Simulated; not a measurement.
# TeNi2Mg, a composed functional: a self-consistent calculation at fixed positions

Program: an electronic-structure code (development build), plane waves with its own PAW datasets. The cell is a known structure type with other elements put in, then strained and with its atoms displaced. It was generated, and needn't be a real material.

## Input

Lengths are in Å, energies in eV and positions fractional. Keys for the starting density, mixing and convergence are left out.

```yaml
crystal:
  lattice:
    - [0.045257, 3.0981, 3.140282]
    - [3.169595, 0.010282, 3.175258]
    - [3.168385, 3.131865, 0.011492]
  atoms:
    - { symbol: Te, position: [0.452121, 0.499608, 0.487135], spin: 0.0 }
    - { symbol: Ni, position: [0.228121, 0.260637, 0.267675], spin: 2.0 }
    - { symbol: Ni, position: [0.763397, 0.747088, 0.722658], spin: 2.0 }
    - { symbol: Mg, position: [0.975301, 0.998663, 0.026432], spin: 0.0 }
kpoints:
  mp_grid: { grid: [5, 5, 5], shift: [0, 0, 0] }
magnetization:
  spin_polarized: true
scf:
  occupations: { method: fermi_dirac }
hamiltonian:
  pseudopotentials: { kind: paw }
  xc:
    exchange: pbe
    correlation: pbe
    exx: { coeff: 0.402, omega: 0.21 }
basis:
  ecutwfc: 420
```

## Result

- Free energy: -20585.3517 eV per cell, -5146.3379 eV per atom (its zero depends on the PAW datasets)
- Energy extrapolated to zero smearing: -20585.3476 eV per cell
- Valence electrons: 62
- k-points at the start of the run: 63
- Spin: collinear, with every site's spin moment under 0.01 μB

Electrons near each atom are the smooth valence density's integral over a sphere (radii in Å: Te 1.40, Ni 1.38, Mg 1.40). The spheres may overlap, only waves up to 11 Å⁻¹ are summed, and the values aren't ionic charges.

| Atom | Electrons |
|---|---|
| Te 1 | 14.23 |
| Ni 2 | 17.76 |
| Ni 3 | 17.78 |
| Mg 4 | 9.05 |

Long-wave Fourier components of the smooth valence density, as its integral over the cell times exp(-iG·r), in electrons:

| h k l | d, Å | Re | Im |
|---|---|---|---|
| 1 1 1 | 3.647 | -0.19 | -4.02 |
| 0 1 0 | 3.631 | -4.45 | 0.07 |
| 0 0 1 | 3.629 | -7.47 | -2.29 |
| 1 0 0 | 3.577 | 0.58 | -1.90 |
| 1 1 0 | 3.152 | -11.7 | 4.10 |
| 0 1 1 | 3.146 | -10.8 | -0.51 |
| 1 0 1 | 3.110 | -11.8 | 1.96 |
| 1 2 1 | 2.243 | 35.6 | 2.77 |
| 1 1 2 | 2.227 | 34.6 | 3.40 |
| 0 1 -1 | 2.222 | 35.7 | -0.72 |
| 1 0 -1 | 2.210 | 34.6 | 3.26 |
| 2 1 1 | 2.205 | 34.1 | 6.46 |
| 1 -1 0 | 2.196 | 35.0 | 3.96 |
| 1 2 2 | 1.909 | -4.74 | -3.63 |

This state isn't known to be the ground state.
